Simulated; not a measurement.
# Cu2Te2Si2, ωPBEh: a self-consistent calculation at fixed positions

Program: an electronic-structure code (development build), plane waves with its own PAW datasets. The cell is a known structure type with other elements put in, at an estimated volume. It was generated, and needn't be a real material.

## Input

Lengths are in Å, energies in eV and positions fractional. Keys for the starting density, mixing and convergence are left out.

```yaml
crystal:
  lattice:
    - [3.618437, 0.0, 0.0]
    - [0.0, 3.618437, 0.0]
    - [0.0, 0.0, 9.304944]
  atoms:
    - { symbol: Cu, position: [0.25, 0.25, 0.7238], spin: 1.0 }
    - { symbol: Cu, position: [0.75, 0.75, 0.2762], spin: -1.0 }
    - { symbol: Te, position: [0.25, 0.25, 0.1399] }
    - { symbol: Te, position: [0.75, 0.75, 0.8601] }
    - { symbol: Si, position: [0.75, 0.25, 0.5] }
    - { symbol: Si, position: [0.25, 0.75, 0.5] }
kpoints:
  mp_grid: { grid: [3, 3, 1], shift: [0, 0, 0] }
magnetization:
  spin_polarized: true
scf:
  occupations: { method: fermi_dirac }
hamiltonian:
  pseudopotentials: { kind: paw }
  xc: wpbeh
basis:
  ecutwfc: 420
```

## Result

The hybrid ran on the mesh above. Its free energy and density were then corrected to a 5×5×2 mesh, by adding the change that a PBE run showed between the two meshes.

- Free energy: -28482.2732 eV per cell, -4747.0455 eV per atom (its zero depends on the PAW datasets)
- Valence electrons: 78
- k-points at the start of the run: 3
- Spin: collinear
- Total spin moment of the cell: about -1.2 μB

Electrons near each atom are the smooth valence density's integral over a sphere (radii in Å: Cu 1.40, Te 1.40, Si 1.40). The spheres may overlap, only waves up to 11 Å⁻¹ are summed, and the values aren't ionic charges. The spin moments are the program's own, from other spheres that don't overlap.

| Atom | Electrons | Spin moment, μB |
|---|---|---|
| Cu 1 | 18.42 | -0.05 |
| Cu 2 | 18.42 | -0.05 |
| Te 3 | 13.94 | -0.29 |
| Te 4 | 13.94 | -0.29 |
| Si 5 | 3.22 | -0.04 |
| Si 6 | 3.22 | -0.04 |

Long-wave Fourier components of the smooth valence density, as its integral over the cell times exp(-iG·r), in electrons:

| h k l | d, Å | Re | Im |
|---|---|---|---|
| 0 0 1 | 9.305 | 6.07 | 0.00 |
| 0 0 2 | 4.652 | -31.8 | 0.00 |
| 0 1 1 | 3.372 | 14.4 | 0.00 |
| 0 1 -1 | 3.372 | -14.4 | 0.00 |
| 1 0 1 | 3.372 | 14.4 | 0.00 |
| 1 0 -1 | 3.372 | -14.4 | 0.00 |
| 0 0 3 | 3.102 | -5.04 | 0.00 |
| 0 1 2 | 2.856 | -26.8 | 0.00 |
| 0 1 -2 | 2.856 | 26.8 | 0.00 |
| 1 0 2 | 2.856 | -26.8 | 0.00 |
| 1 0 -2 | 2.856 | 26.8 | 0.00 |
| 1 1 0 | 2.559 | -42.0 | 0.00 |
| 1 -1 0 | 2.559 | 42.0 | 0.00 |
| 1 1 1 | 2.467 | -6.32 | 0.00 |

This state isn't known to be the ground state.
